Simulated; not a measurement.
# Pb2Ti2O6, PBE +U: a self-consistent calculation at fixed positions

Program: an electronic-structure code (development build), plane waves with its own PAW datasets. The cell matches entry 1011028 of the Crystallography Open Database, at 1.014 times its volume per atom.

## Input

Lengths are in Å, energies in eV and positions fractional. Keys for the starting density, mixing and convergence are left out.

```yaml
crystal:
  lattice:
    - [4.01819533, 0.0, 0.0]
    - [0.0, 8.46031027, 0.0]
    - [0.0, 0.0, 3.89262673]
  atoms:
    - { symbol: Pb, position: [0.0, 0.0, 0.0] }
    - { symbol: Pb, position: [0.0, 0.5, 0.0] }
    - { symbol: Ti, position: [0.5, 0.25, 0.5] }
    - { symbol: Ti, position: [0.5, 0.75, 0.5] }
    - { symbol: O, position: [0.5, 0.25, 0.0] }
    - { symbol: O, position: [0.5, 0.75, 0.0] }
    - { symbol: O, position: [0.5, 0.0, 0.5] }
    - { symbol: O, position: [0.5, 0.5, 0.5] }
    - { symbol: O, position: [0.0, 0.25, 0.5] }
    - { symbol: O, position: [0.0, 0.75, 0.5] }
kpoints:
  mp_grid: { grid: [5, 2, 5], shift: [0.5, 0.0, 0.0] }
magnetization:
  spin_polarized: true
scf:
  occupations: { method: fermi_dirac }
hamiltonian:
  pseudopotentials: { kind: paw }
  xc: pbe
  hubbard:
    projectors: all-electron-ortho-atomic
    sites: [{ species: Ti, l: d, u: 3.74, j: 0.58 }]
basis:
  ecutwfc: 420
```

## Result

- Free energy: -32218.9333 eV per cell, -3221.8933 eV per atom (its zero depends on the PAW datasets)
- Energy extrapolated to zero smearing: -32218.9333 eV per cell
- Valence electrons: 88
- k-points at the start of the run: 18
- Spin: collinear, with every site's spin moment under 0.01 μB

Electrons near each atom are the smooth valence density's integral over a sphere (radii in Å: Pb 1.40, Ti 1.40, O 0.95). The spheres may overlap, only waves up to 11 Å⁻¹ are summed, and the values aren't ionic charges.

| Atom | Electrons |
|---|---|
| Pb 1 | 11.74 |
| Pb 2 | 11.74 |
| Ti 3 | 11.46 |
| Ti 4 | 11.46 |
| O 5 | 5.71 |
| O 6 | 5.71 |
| O 7 | 5.61 |
| O 8 | 5.61 |
| O 9 | 5.66 |
| O 10 | 5.66 |

Long-wave Fourier components of the smooth valence density, as the integral over the cell of the density times exp(-iG·r), in electrons:

| h k l | d, Å | Re | Im |
|---|---|---|---|
| 0 2 0 | 4.230 | -8.63 | 0.00 |
| 1 0 0 | 4.018 | -8.61 | 0.00 |
| 0 0 1 | 3.893 | -8.58 | 0.00 |
| 1 2 0 | 2.913 | 19.4 | 0.00 |
| 1 -2 0 | 2.913 | 19.4 | 0.00 |
| 0 2 1 | 2.864 | 19.0 | 0.00 |
| 0 2 -1 | 2.864 | 19.0 | 0.00 |
| 1 0 1 | 2.796 | 18.5 | 0.00 |
| 1 0 -1 | 2.796 | 18.5 | 0.00 |
| 1 2 1 | 2.332 | 21.6 | 0.00 |
| 1 2 -1 | 2.332 | 21.6 | 0.00 |
| 1 -2 1 | 2.332 | 21.6 | 0.00 |
| 1 -2 -1 | 2.332 | 21.6 | 0.00 |
| 0 4 0 | 2.115 | 39.3 | 0.00 |

This state isn't known to be the ground state.
